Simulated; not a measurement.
# Rb2NdLiF6, PBE +U: a self-consistent calculation at fixed positions

Program: an electronic-structure code (development build), plane waves with its own PAW datasets. The cell is a known structure type with other elements put in, at an estimated volume. It was generated, and needn't be a real material.

## Input

Lengths are in Å, energies in eV and positions fractional. Keys for the starting density, mixing and convergence are left out.

```yaml
crystal:
  lattice:
    - [0.0, 4.35610784, 4.35610784]
    - [4.35610784, 0.0, 4.35610784]
    - [4.35610784, 4.35610784, 0.0]
  atoms:
    - { symbol: Rb, position: [0.25, 0.25, 0.25] }
    - { symbol: Rb, position: [0.75, 0.75, 0.75] }
    - { symbol: Nd, position: [0.0, 0.0, 0.0] }
    - { symbol: Li, position: [0.5, 0.5, 0.5] }
    - { symbol: F, position: [0.765, 0.235, 0.235] }
    - { symbol: F, position: [0.235, 0.765, 0.235] }
    - { symbol: F, position: [0.235, 0.765, 0.765] }
    - { symbol: F, position: [0.765, 0.235, 0.765] }
    - { symbol: F, position: [0.235, 0.235, 0.765] }
    - { symbol: F, position: [0.765, 0.765, 0.235] }
kpoints:
  mp_grid: { grid: [4, 4, 4], shift: [0.0, 0.0, 0.0] }
magnetization:
  spin_polarized: true
scf:
  occupations: { method: fermi_dirac, width: 0.0143 }
hamiltonian:
  pseudopotentials: { kind: paw }
  xc: pbe
  hubbard:
    projectors: all-electron-ortho-atomic
    sites: [{ species: Nd, l: f, u_eff: 4.3 }]
basis:
  ecutwfc: 420
```

## Result

- Free energy: -18933.1962 eV per cell, -1893.3196 eV per atom (its zero depends on the PAW datasets)
- Energy extrapolated to zero smearing: -18933.1962 eV per cell
- Valence electrons: 77
- k-points at the start of the run: 8
- Spin: collinear
- Total spin moment of the cell: about 3.0 μB

Electrons near each atom are the smooth valence density's integral over a sphere (radii in Å: Rb 1.40, Nd 1.40, Li 1.40, F 0.96). The spheres may overlap, only waves up to 11 Å⁻¹ are summed, and the values aren't ionic charges. The spin moments are the program's own, from other spheres that don't overlap.

| Atom | Electrons | Spin moment, μB |
|---|---|---|
| Rb 1 | 7.46 | 0.00 |
| Rb 2 | 7.46 | 0.00 |
| Nd 3 | 12.45 | 2.76 |
| Li 4 | 2.49 | 0.00 |
| F 5 | 6.77 | 0.00 |
| F 6 | 6.77 | 0.00 |
| F 7 | 6.77 | 0.00 |
| F 8 | 6.77 | 0.00 |
| F 9 | 6.77 | 0.00 |
| F 10 | 6.77 | 0.00 |

Eigenvalues of the Hubbard occupation matrices (spin up; spin down):

- Nd 3 4f: 0.00 0.04 0.04 0.04 1.00 1.00 1.00; 0.00 0.01 0.01 0.01 0.04 0.04 0.04

Long-wave Fourier components of the smooth valence density, as its integral over the cell times exp(-iG·r), in electrons:

| h k l | d, Å | Re | Im |
|---|---|---|---|
| 0 0 1 | 5.030 | 11.6 | 0.00 |
| 0 1 0 | 5.030 | 11.6 | 0.00 |
| 1 0 0 | 5.030 | 11.6 | 0.00 |
| 1 1 1 | 5.030 | 11.6 | 0.00 |
| 0 1 1 | 4.356 | 12.6 | 0.00 |
| 1 0 1 | 4.356 | 12.6 | 0.00 |
| 1 1 0 | 4.356 | 12.6 | 0.00 |
| 0 1 -1 | 3.080 | 6.50 | 0.00 |
| 1 0 -1 | 3.080 | 6.50 | 0.00 |
| 1 1 2 | 3.080 | 6.50 | 0.00 |
| 1 2 1 | 3.080 | 6.50 | 0.00 |
| 1 -1 0 | 3.080 | 6.50 | 0.00 |
| 2 1 1 | 3.080 | 6.50 | 0.00 |
| 0 1 2 | 2.627 | 2.95 | 0.00 |

This state isn't known to be the ground state. An open f shell has many self-consistent states, and a run often ends in a higher one.
